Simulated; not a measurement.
# Ba2Co2S4, revPBE: a self-consistent calculation at fixed positions

Program: an electronic-structure code (development build), plane waves with its own PAW datasets. The cell is strained, with displaced atoms. It was generated, and needn't be a real material.

## Input

Lengths are in Å, energies in eV and positions fractional. Keys for the starting density, mixing and convergence are left out.

```yaml
crystal:
  lattice:
    - [4.639712, 0.000957, -0.005529]
    - [0.00187, 9.066306, -0.00584]
    - [-0.040326, -0.002993, 4.638327]
  atoms:
    - { symbol: Ba, position: [0.752089, 0.194945, 0.782107] }
    - { symbol: Ba, position: [0.231022, 0.786684, 0.274402] }
    - { symbol: Co, position: [0.770573, 0.592638, 0.80442] }
    - { symbol: Co, position: [0.23721, 0.396919, 0.256827] }
    - { symbol: S, position: [0.741717, 0.82099, 0.709612] }
    - { symbol: S, position: [0.238586, 0.158346, 0.257864] }
    - { symbol: S, position: [0.802041, 0.495166, 0.258661] }
    - { symbol: S, position: [0.260082, 0.505508, 0.754935] }
kpoints:
  mp_grid: { grid: [4, 2, 4], shift: [0.5, 0.5, 0.5] }
magnetization:
  spin_polarized: false
scf:
  occupations: { method: cold, width: 0.066 }
  lower_state_search: "off"
hamiltonian:
  pseudopotentials: { kind: paw }
  xc: revpbe
basis:
  ecutwfc: 420
```

## Result

- Free energy: -25798.3260 eV per cell, -3224.7908 eV per atom (its zero depends on the PAW datasets)
- Energy extrapolated to zero smearing: -25798.3262 eV per cell
- Valence electrons: 78
- k-points at the start of the run: 16
- Spin: not polarised

Electrons near each atom are the smooth valence density's integral over a sphere (radii in Å: Ba 1.40, Co 1.39, S 1.32). The spheres may overlap, only waves up to 11 Å⁻¹ are summed, and the values aren't ionic charges.

| Atom | Electrons |
|---|---|
| Ba 1 | 7.33 |
| Ba 2 | 7.35 |
| Co 3 | 16.75 |
| Co 4 | 16.70 |
| S 5 | 5.44 |
| S 6 | 5.39 |
| S 7 | 5.35 |
| S 8 | 5.28 |

Long-wave Fourier components of the smooth valence density, as its integral over the cell times exp(-iG·r), in electrons:

| h k l | d, Å | Re | Im |
|---|---|---|---|
| 0 1 0 | 9.066 | -27.4 | -0.20 |
| 1 0 0 | 4.639 | 5.11 | -0.27 |
| 0 0 1 | 4.638 | 3.19 | -1.04 |
| 0 2 0 | 4.533 | 3.85 | -1.10 |
| 0 1 -1 | 4.131 | 9.24 | 0.24 |
| 1 1 0 | 4.131 | -16.1 | 0.27 |
| 1 -1 0 | 4.130 | 9.67 | -0.53 |
| 0 1 1 | 4.127 | -16.9 | 0.65 |
| 1 0 -1 | 3.296 | 33.9 | 6.94 |
| 1 0 1 | 3.264 | -32.7 | 4.02 |
| 0 2 -1 | 3.244 | -21.3 | -7.05 |
| 1 2 0 | 3.243 | 24.3 | 0.61 |
| 1 -2 0 | 3.242 | -21.8 | 1.85 |
| 0 2 1 | 3.240 | 25.2 | -4.61 |

This state isn't known to be the ground state.
